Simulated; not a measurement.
# WC, PBE: a self-consistent calculation at fixed positions

Program: an electronic-structure code (development build), plane waves with its own PAW datasets. The cell matches entry 2102274 of the Crystallography Open Database, at 0.976 times its volume per atom.

## Input

Lengths are in Å, energies in eV and positions fractional. Keys for the starting density, mixing and convergence are left out.

```yaml
crystal:
  lattice:
    - [2.871583, 0.0, 0.0]
    - [-1.435792, 2.486867, 0.0]
    - [0.0, 0.0, 2.80632]
  atoms:
    - { symbol: W, position: [0.0, 0.0, 0.0] }
    - { symbol: C, position: [0.66667, 0.33333, 0.5] }
kpoints:
  mp_grid: { grid: [7, 7, 6], shift: [0.0, 0.0, 0.0] }
magnetization:
  spin_polarized: false
scf:
  occupations: { method: fermi_dirac }
  lower_state_search: "off"
hamiltonian:
  pseudopotentials: { kind: paw }
  xc: pbe
basis:
  ecutwfc: 420
```

## Result

- Free energy: -10635.9914 eV per cell, -5317.9957 eV per atom (its zero depends on the PAW datasets)
- Energy extrapolated to zero smearing: -10635.9846 eV per cell
- Valence electrons: 18
- k-points at the start of the run: 32
- Spin: not polarised

Electrons near each atom are the smooth valence density's integral over a sphere (radii in Å: W 1.40, C 1.06). The spheres may overlap, only waves up to 11 Å⁻¹ are summed, and the values aren't ionic charges.

| Atom | Electrons |
|---|---|
| W 1 | 13.14 |
| C 2 | 4.18 |

Long-wave Fourier components of the smooth valence density, as its integral over the cell times exp(-iG·r), in electrons:

| h k l | d, Å | Re | Im |
|---|---|---|---|
| 0 0 1 | 2.806 | 4.56 | 0.00 |
| 1 0 0 | 2.487 | 4.77 | 1.60 |
| 1 -1 0 | 2.487 | 4.77 | -1.60 |
| 0 1 0 | 2.487 | 4.77 | -1.60 |
| 1 0 1 | 1.861 | 3.82 | -0.90 |
| 1 0 -1 | 1.861 | 3.82 | -0.90 |
| 1 -1 1 | 1.861 | 3.82 | 0.90 |
| 1 -1 -1 | 1.861 | 3.82 | 0.90 |
| 0 1 1 | 1.861 | 3.82 | 0.90 |
| 0 1 -1 | 1.861 | 3.82 | 0.90 |
| 1 -2 0 | 1.436 | 1.96 | 0.00 |
| 2 -1 0 | 1.436 | 1.96 | 0.00 |
| 1 1 0 | 1.436 | 1.96 | 0.00 |
| 0 0 2 | 1.403 | 1.78 | 0.00 |

This state isn't known to be the ground state.
